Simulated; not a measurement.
# Ga2PrNi2, PBE: a self-consistent calculation at fixed positions

Program: an electronic-structure code (development build), plane waves with its own PAW datasets. The cell is a known structure type with other elements put in, then strained and with its atoms displaced. It was generated, and needn't be a real material.

## Input

Lengths are in Å, energies in eV and positions fractional. Keys for the starting density, mixing and convergence are left out.

```yaml
crystal:
  lattice:
    - [-0.002084, 4.251207, 0.004076]
    - [4.293759, -0.002084, -0.013994]
    - [2.16184, 2.1199, -4.910699]
  atoms:
    - { symbol: Ga, position: [0.373671, 0.377646, 0.245207] }
    - { symbol: Ga, position: [0.610748, 0.616245, 0.757785] }
    - { symbol: Pr, position: [0.012179, 0.020778, 0.986495] }
    - { symbol: Ni, position: [0.7232, 0.221417, 0.530078] }
    - { symbol: Ni, position: [0.246641, 0.759633, 0.502529] }
kpoints:
  mp_grid: { grid: [5, 5, 4], shift: [0.5, 0.0, 0.5] }
magnetization:
  spin_polarized: false
scf:
  occupations: { method: fermi_dirac }
  lower_state_search: "off"
hamiltonian:
  pseudopotentials: { kind: paw }
  xc: pbe
basis:
  ecutwfc: 420
```

## Result

- Free energy: -26181.8651 eV per cell, -5236.3730 eV per atom (its zero depends on the PAW datasets)
- Energy extrapolated to zero smearing: -26181.6019 eV per cell
- Valence electrons: 75
- k-points at the start of the run: 50
- Spin: not polarised

Electrons near each atom are the smooth valence density's integral over a sphere (radii in Å: Ga 1.40, Pr 1.40, Ni 1.38). The spheres may overlap, only waves up to 11 Å⁻¹ are summed, and the values aren't ionic charges.

| Atom | Electrons |
|---|---|
| Ga 1 | 12.27 |
| Ga 2 | 12.39 |
| Pr 3 | 10.35 |
| Ni 4 | 17.60 |
| Ni 5 | 17.59 |

Long-wave Fourier components of the smooth valence density, as its integral over the cell times exp(-iG·r), in electrons:

| h k l | d, Å | Re | Im |
|---|---|---|---|
| 0 0 1 | 4.906 | -21.9 | 4.06 |
| 0 1 1 | 3.943 | -8.05 | -0.46 |
| 0 1 0 | 3.924 | -3.91 | -1.08 |
| 1 0 0 | 3.904 | -9.82 | -1.55 |
| 1 0 1 | 3.898 | -7.37 | -0.52 |
| 1 -1 0 | 3.022 | -3.49 | -0.12 |
| 1 1 1 | 3.019 | -3.42 | -1.02 |
| 0 1 2 | 2.610 | 14.4 | 0.37 |
| 1 0 -1 | 2.595 | 19.0 | 0.71 |
| 0 1 -1 | 2.594 | 10.0 | -1.48 |
| 1 0 2 | 2.590 | 18.1 | 0.47 |
| 1 -1 -1 | 2.580 | 29.9 | 3.34 |
| 1 1 2 | 2.575 | 29.4 | -1.43 |
| 1 1 0 | 2.568 | 29.7 | 2.98 |

This state isn't known to be the ground state.
